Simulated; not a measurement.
# Ir4B4Y2, a composed functional +U: a self-consistent calculation at fixed positions

Program: an electronic-structure code (development build), plane waves with its own PAW datasets. The cell is disordered. It was generated, and needn't be a real material.

## Input

Lengths are in Å, energies in eV and positions fractional. Keys for the starting density, mixing and convergence are left out.

```yaml
crystal:
  lattice:
    - [5.650669, 0.478226, 0.251875]
    - [0.974059, 5.307761, 0.193836]
    - [-0.250422, 0.823667, 5.621676]
  atoms:
    - { symbol: Ir, position: [0.387438, 0.055642, 0.611376] }
    - { symbol: Ir, position: [0.914924, 0.967855, 0.952903] }
    - { symbol: Ir, position: [0.191012, 0.286868, 0.970715] }
    - { symbol: Ir, position: [0.544481, 0.452035, 0.743942] }
    - { symbol: B, position: [0.895748, 0.586119, 0.721221] }
    - { symbol: B, position: [0.599652, 0.75492, 0.291628] }
    - { symbol: B, position: [0.598996, 0.784919, 0.934623] }
    - { symbol: B, position: [0.571594, 0.471166, 0.133531] }
    - { symbol: "Y", position: [0.176624, 0.58813, 0.357167] }
    - { symbol: "Y", position: [0.877586, 0.152449, 0.436797] }
kpoints:
  mp_grid: { grid: [4, 4, 3], shift: [0.0, 0.5, 0.0] }
magnetization:
  spin_polarized: false
scf:
  occupations: { method: cold, width: 0.0151 }
  lower_state_search: "off"
hamiltonian:
  pseudopotentials: { kind: paw }
  xc: { exchange: { rpw86: 0.3, pbe: 0.7 }, correlation: pbe }
  hubbard:
    projectors: all-electron-ortho-atomic
    sites: [{ species: Ir, l: d, u_eff: 2.91 }]
basis:
  ecutwfc: 420
```

## Result

- Free energy: -56166.8406 eV per cell, -5616.6841 eV per atom (its zero depends on the PAW datasets)
- Energy extrapolated to zero smearing: -56166.8406 eV per cell
- Valence electrons: 102
- k-points at the start of the run: 24
- Spin: not polarised

Electrons near each atom are the smooth valence density's integral over a sphere (radii in Å: Ir 1.40, B 1.15, Y 1.40). The spheres may overlap, only waves up to 11 Å⁻¹ are summed, and the values aren't ionic charges.

| Atom | Electrons |
|---|---|
| Ir 1 | 15.91 |
| Ir 2 | 15.87 |
| Ir 3 | 15.90 |
| Ir 4 | 16.05 |
| B 5 | 2.48 |
| B 6 | 2.38 |
| B 7 | 2.72 |
| B 8 | 2.69 |
| Y 9 | 9.01 |
| Y 10 | 8.94 |

Eigenvalues of the Hubbard occupation matrices (for one spin):

- Ir 1 5d: 0.70 0.75 0.85 0.87 0.88
- Ir 2 5d: 0.72 0.75 0.83 0.84 0.90
- Ir 3 5d: 0.70 0.77 0.82 0.85 0.88
- Ir 4 5d: 0.70 0.72 0.78 0.89 0.89

Long-wave Fourier components of the smooth valence density, as its integral over the cell times exp(-iG·r), in electrons:

| h k l | d, Å | Re | Im |
|---|---|---|---|
| 0 0 1 | 5.601 | 6.01 | 19.9 |
| 1 0 0 | 5.472 | -1.43 | -7.99 |
| 0 1 0 | 5.130 | 4.48 | -17.0 |
| 1 1 0 | 4.366 | 2.69 | 4.99 |
| 0 1 1 | 4.158 | 8.39 | -0.66 |
| 1 0 -1 | 3.983 | 14.3 | 16.0 |
| 1 0 1 | 3.849 | 12.6 | -13.2 |
| 1 1 1 | 3.663 | 3.23 | 5.00 |
| 0 1 -1 | 3.494 | -7.82 | -3.64 |
| 1 -1 0 | 3.327 | 19.3 | 3.41 |
| 1 1 -1 | 3.260 | -4.08 | 5.01 |
| 1 -1 -1 | 3.044 | 10.9 | -1.74 |
| 0 0 2 | 2.801 | 9.51 | 6.46 |
| 2 0 0 | 2.736 | 5.64 | 4.93 |

This state isn't known to be the ground state.
